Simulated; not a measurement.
# Se2Cu3Cl2O6, r2SCAN: a self-consistent calculation at fixed positions

Program: an electronic-structure code (development build), plane waves with its own PAW datasets. The cell is strained, with displaced atoms. It was generated, and needn't be a real material.

## Input

Lengths are in Å, energies in eV and positions fractional. Keys for the starting density, mixing and convergence are left out.

```yaml
crystal:
  lattice:
    - [4.324381, 3.066678, -0.041394]
    - [4.368594, -3.130215, -0.103511]
    - [2.667432, -0.089734, -7.049961]
  atoms:
    - { symbol: Se, position: [0.863393, 0.831556, 0.715984] }
    - { symbol: Se, position: [0.178215, 0.147243, 0.258962] }
    - { symbol: Cu, position: [0.004716, 0.995931, 0.00233] }
    - { symbol: Cu, position: [0.433882, 0.432395, 0.820219] }
    - { symbol: Cu, position: [0.585898, 0.559555, 0.183215] }
    - { symbol: Cl, position: [0.300344, 0.305299, 0.619391] }
    - { symbol: Cl, position: [0.686143, 0.725162, 0.374214] }
    - { symbol: O, position: [0.743739, 0.122161, 0.837288] }
    - { symbol: O, position: [0.903326, 0.272963, 0.153201] }
    - { symbol: O, position: [0.277596, 0.889394, 0.150443] }
    - { symbol: O, position: [0.126597, 0.730062, 0.84368] }
    - { symbol: O, position: [0.357358, 0.35059, 0.129091] }
    - { symbol: O, position: [0.652303, 0.638447, 0.880041] }
kpoints:
  mp_grid: { grid: [4, 4, 3], shift: [0.0, 0.5, 0.5] }
magnetization:
  spin_polarized: false
scf:
  occupations: { method: cold, width: 0.1729 }
  lower_state_search: "off"
hamiltonian:
  pseudopotentials: { kind: paw }
  xc: r2scan
basis:
  ecutwfc: 500
```

## Result

- Free energy: -36421.7615 eV per cell, -2801.6740 eV per atom (its zero depends on the PAW datasets)
- Energy extrapolated to zero smearing: -36421.7654 eV per cell
- Valence electrons: 139
- k-points at the start of the run: 24
- Spin: not polarised

Electrons near each atom are the smooth valence density's integral over a sphere (radii in Å: Se 1.40, Cu 1.40, Cl 1.28, O 0.95). The spheres may overlap, only waves up to 11 Å⁻¹ are summed, and the values aren't ionic charges.

| Atom | Electrons |
|---|---|
| Se 1 | 15.92 |
| Se 2 | 17.27 |
| Cu 3 | 18.92 |
| Cu 4 | 18.99 |
| Cu 5 | 18.92 |
| Cl 6 | 6.23 |
| Cl 7 | 6.27 |
| O 8 | 5.67 |
| O 9 | 5.84 |
| O 10 | 5.85 |
| O 11 | 5.77 |
| O 12 | 5.94 |
| O 13 | 5.75 |

Long-wave Fourier components of the smooth valence density, as its integral over the cell times exp(-iG·r), in electrons:

| h k l | d, Å | Re | Im |
|---|---|---|---|
| 0 0 1 | 7.003 | 40.7 | -0.84 |
| 0 1 0 | 4.931 | -2.53 | 0.33 |
| 1 0 0 | 4.902 | -1.85 | -1.20 |
| 0 1 1 | 4.586 | -8.34 | -3.94 |
| 1 0 1 | 4.478 | -5.38 | 0.99 |
| 1 1 1 | 4.242 | -19.9 | 0.50 |
| 1 1 0 | 4.040 | 27.6 | -1.04 |
| 1 0 -1 | 3.672 | 12.7 | -3.39 |
| 0 1 -1 | 3.640 | 13.0 | 0.14 |
| 0 0 2 | 3.502 | -33.5 | -3.81 |
| 1 1 2 | 3.322 | -5.75 | 3.03 |
| 0 1 2 | 3.249 | 15.2 | -0.72 |
| 1 0 2 | 3.180 | 16.0 | -3.59 |
| 1 -1 0 | 3.098 | 67.7 | -6.42 |

This state isn't known to be the ground state.
